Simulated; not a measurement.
# BrCs2F6, r2SCAN: a self-consistent calculation at fixed positions

Program: an electronic-structure code (development build), plane waves with its own PAW datasets. The cell is a known structure type with other elements put in, at an estimated volume. It was generated, and needn't be a real material.

## Input

Lengths are in Å, energies in eV and positions fractional. Keys for the starting density, mixing and convergence are left out.

```yaml
crystal:
  lattice:
    - [0.0, 4.609098, 4.609098]
    - [4.609098, 0.0, 4.609098]
    - [4.609098, 4.609098, 0.0]
  atoms:
    - { symbol: Br, position: [0.0, 0.0, 0.0] }
    - { symbol: Cs, position: [0.25, 0.25, 0.25] }
    - { symbol: Cs, position: [0.75, 0.75, 0.75] }
    - { symbol: F, position: [0.79, 0.21, 0.21] }
    - { symbol: F, position: [0.21, 0.79, 0.21] }
    - { symbol: F, position: [0.21, 0.79, 0.79] }
    - { symbol: F, position: [0.79, 0.21, 0.79] }
    - { symbol: F, position: [0.21, 0.21, 0.79] }
    - { symbol: F, position: [0.79, 0.79, 0.21] }
kpoints:
  mp_grid: { grid: [4, 4, 4], shift: [0.0, 0.0, 0.0] }
magnetization:
  spin_polarized: false
scf:
  occupations: { method: gaussian, width: 0.0658 }
  lower_state_search: "off"
hamiltonian:
  pseudopotentials: { kind: paw }
  xc: r2scan
basis:
  ecutwfc: 500
```

## Result

- Free energy: -19020.9602 eV per cell, -2113.4400 eV per atom (its zero depends on the PAW datasets)
- Energy extrapolated to zero smearing: -19020.9463 eV per cell
- Valence electrons: 67
- k-points at the start of the run: 8
- Spin: not polarised

Electrons near each atom are the smooth valence density's integral over a sphere (radii in Å: Br 1.40, Cs 1.40, F 0.96). The spheres may overlap, only waves up to 11 Å⁻¹ are summed, and the values aren't ionic charges.

| Atom | Electrons |
|---|---|
| Br 1 | 6.83 |
| Cs 2 | 6.68 |
| Cs 3 | 6.68 |
| F 4 | 6.69 |
| F 5 | 6.69 |
| F 6 | 6.69 |
| F 7 | 6.69 |
| F 8 | 6.69 |
| F 9 | 6.69 |

Long-wave Fourier components of the smooth valence density, as its integral over the cell times exp(-iG·r), in electrons:

| h k l | d, Å | Re | Im |
|---|---|---|---|
| 0 0 1 | 5.322 | 14.5 | 0.00 |
| 0 1 0 | 5.322 | 14.5 | 0.00 |
| 1 0 0 | 5.322 | 14.5 | 0.00 |
| 1 1 1 | 5.322 | 14.5 | 0.00 |
| 0 1 1 | 4.609 | 7.87 | 0.00 |
| 1 0 1 | 4.609 | 7.87 | 0.00 |
| 1 1 0 | 4.609 | 7.87 | 0.00 |
| 0 1 -1 | 3.259 | 1.22 | 0.00 |
| 1 0 -1 | 3.259 | 1.22 | 0.00 |
| 1 1 2 | 3.259 | 1.22 | 0.00 |
| 1 -1 0 | 3.259 | 1.22 | 0.00 |
| 1 2 1 | 3.259 | 1.22 | 0.00 |
| 2 1 1 | 3.259 | 1.22 | 0.00 |
| 0 1 2 | 2.779 | 0.14 | 0.00 |

This state isn't known to be the ground state.
